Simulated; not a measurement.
# Eu3HgCo, r2SCAN: a self-consistent calculation at fixed positions

Program: an electronic-structure code (development build), plane waves with its own PAW datasets. The cell is disordered. It was generated, and needn't be a real material.

## Input

Lengths are in Å, energies in eV and positions fractional. Keys for the starting density, mixing and convergence are left out.

```yaml
crystal:
  lattice:
    - [4.358746, 0.252308, -2.570231]
    - [0.018099, 5.557762, -0.150453]
    - [0.473332, -0.021184, 5.268008]
  atoms:
    - { symbol: Eu, position: [0.247944, 0.014731, 0.487243] }
    - { symbol: Eu, position: [0.674677, 0.648621, 0.939345] }
    - { symbol: Eu, position: [0.691678, 0.330084, 0.427901] }
    - { symbol: Hg, position: [0.163276, 0.171683, 0.958724] }
    - { symbol: Co, position: [0.177266, 0.531488, 0.434255] }
kpoints:
  mp_grid: { grid: [4, 3, 4], shift: [0.0, 0.0, 0.0] }
magnetization:
  spin_polarized: false
scf:
  occupations: { method: fermi_dirac }
  lower_state_search: standard
hamiltonian:
  pseudopotentials: { kind: paw }
  xc: r2scan
basis:
  ecutwfc: 500
```

## Result

- Free energy: -45275.7310 eV per cell, -9055.1462 eV per atom (its zero depends on the PAW datasets)
- Energy extrapolated to zero smearing: -45275.5459 eV per cell
- Valence electrons: 88
- k-points at the start of the run: 26
- Spin: not polarised

Electrons near each atom are the smooth valence density's integral over a sphere (radii in Å: Eu 1.40, Hg 1.40, Co 1.39). The spheres may overlap, only waves up to 11 Å⁻¹ are summed, and the values aren't ionic charges.

| Atom | Electrons |
|---|---|
| Eu 1 | 14.95 |
| Eu 2 | 14.78 |
| Eu 3 | 14.98 |
| Hg 4 | 18.79 |
| Co 5 | 16.63 |

Long-wave Fourier components of the smooth valence density, as its integral over the cell times exp(-iG·r), in electrons:

| h k l | d, Å | Re | Im |
|---|---|---|---|
| 0 1 0 | 5.548 | -8.20 | -14.5 |
| 0 0 1 | 4.779 | -10.7 | -3.75 |
| 1 0 0 | 4.570 | 4.69 | -16.7 |
| 1 0 -1 | 4.364 | 2.40 | 11.9 |
| 1 1 0 | 3.634 | -5.67 | -21.6 |
| 0 1 -1 | 3.625 | 9.99 | -2.86 |
| 0 1 1 | 3.616 | 3.31 | 9.54 |
| 1 1 -1 | 3.532 | -27.6 | -13.9 |
| 1 -1 0 | 3.429 | 10.3 | -9.11 |
| 1 -1 -1 | 3.336 | 34.6 | -6.54 |
| 0 2 0 | 2.774 | 5.94 | -17.0 |
| 1 0 1 | 2.765 | -1.84 | 8.40 |
| 1 0 -2 | 2.629 | 1.59 | -14.8 |
| 2 0 -1 | 2.524 | 11.8 | -4.97 |

This state isn't known to be the ground state.
